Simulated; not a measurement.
# As4CsClO6, a composed functional: a self-consistent calculation at fixed positions

Program: an electronic-structure code (development build), plane waves with its own PAW datasets. The cell is a known structure type with other elements put in, at an estimated volume. It was generated, and needn't be a real material.

## Input

Lengths are in Å, energies in eV and positions fractional. Keys for the starting density, mixing and convergence are left out.

```yaml
crystal:
  lattice:
    - [5.351369, 0.0, 0.0]
    - [-2.675684, 4.634425, 0.0]
    - [0.0, 0.0, 9.061023]
  atoms:
    - { symbol: As, position: [0.33333, 0.66667, 0.29528] }
    - { symbol: As, position: [0.66667, 0.33333, 0.29528] }
    - { symbol: As, position: [0.33333, 0.66667, 0.70472] }
    - { symbol: As, position: [0.66667, 0.33333, 0.70472] }
    - { symbol: Cs, position: [0.0, 0.0, 0.0] }
    - { symbol: Cl, position: [0.0, 0.0, 0.5] }
    - { symbol: O, position: [0.5, 0.5, 0.1861] }
    - { symbol: O, position: [0.0, 0.5, 0.1861] }
    - { symbol: O, position: [0.5, 0.0, 0.1861] }
    - { symbol: O, position: [0.5, 0.5, 0.8139] }
    - { symbol: O, position: [0.5, 0.0, 0.8139] }
    - { symbol: O, position: [0.0, 0.5, 0.8139] }
kpoints:
  mp_grid: { grid: [4, 4, 2], shift: [0.0, 0.0, 0.0] }
magnetization:
  spin_polarized: false
scf:
  occupations: { method: fermi_dirac, width: 0.0258 }
  lower_state_search: "off"
hamiltonian:
  pseudopotentials: { kind: paw }
  xc: { exchange: { rpw86: 0.5, b88: 0.5 }, correlation: lyp }
basis:
  ecutwfc: 420
```

## Result

- Free energy: -29737.3654 eV per cell, -2478.1138 eV per atom (its zero depends on the PAW datasets)
- Energy extrapolated to zero smearing: -29737.3654 eV per cell
- Valence electrons: 112
- k-points at the start of the run: 8
- Spin: not polarised

Electrons near each atom are the smooth valence density's integral over a sphere (radii in Å: As 1.40, Cs 1.40, Cl 1.28, O 0.95). The spheres may overlap, only waves up to 11 Å⁻¹ are summed, and the values aren't ionic charges.

| Atom | Electrons |
|---|---|
| As 1 | 14.82 |
| As 2 | 14.82 |
| As 3 | 14.82 |
| As 4 | 14.82 |
| Cs 5 | 6.69 |
| Cl 6 | 6.15 |
| O 7 | 5.76 |
| O 8 | 5.76 |
| O 9 | 5.76 |
| O 10 | 5.76 |
| O 11 | 5.76 |
| O 12 | 5.76 |

Long-wave Fourier components of the smooth valence density, as its integral over the cell times exp(-iG·r), in electrons:

| h k l | d, Å | Re | Im |
|---|---|---|---|
| 0 0 1 | 9.061 | -0.85 | 0.00 |
| 0 1 0 | 4.634 | -24.2 | 0.00 |
| 1 0 0 | 4.634 | -24.2 | 0.00 |
| 1 -1 0 | 4.634 | -24.2 | 0.00 |
| 0 0 2 | 4.530 | -51.6 | 0.00 |
| 0 1 1 | 4.126 | 2.51 | 0.00 |
| 0 1 -1 | 4.126 | 2.51 | 0.00 |
| 1 0 1 | 4.126 | 2.51 | 0.00 |
| 1 0 -1 | 4.126 | 2.51 | 0.00 |
| 1 -1 1 | 4.126 | 2.51 | 0.00 |
| 1 -1 -1 | 4.126 | 2.51 | 0.00 |
| 1 -1 2 | 3.240 | 31.1 | 0.00 |
| 1 -1 -2 | 3.240 | 31.1 | 0.00 |
| 0 1 2 | 3.240 | 31.1 | 0.00 |

This state isn't known to be the ground state.
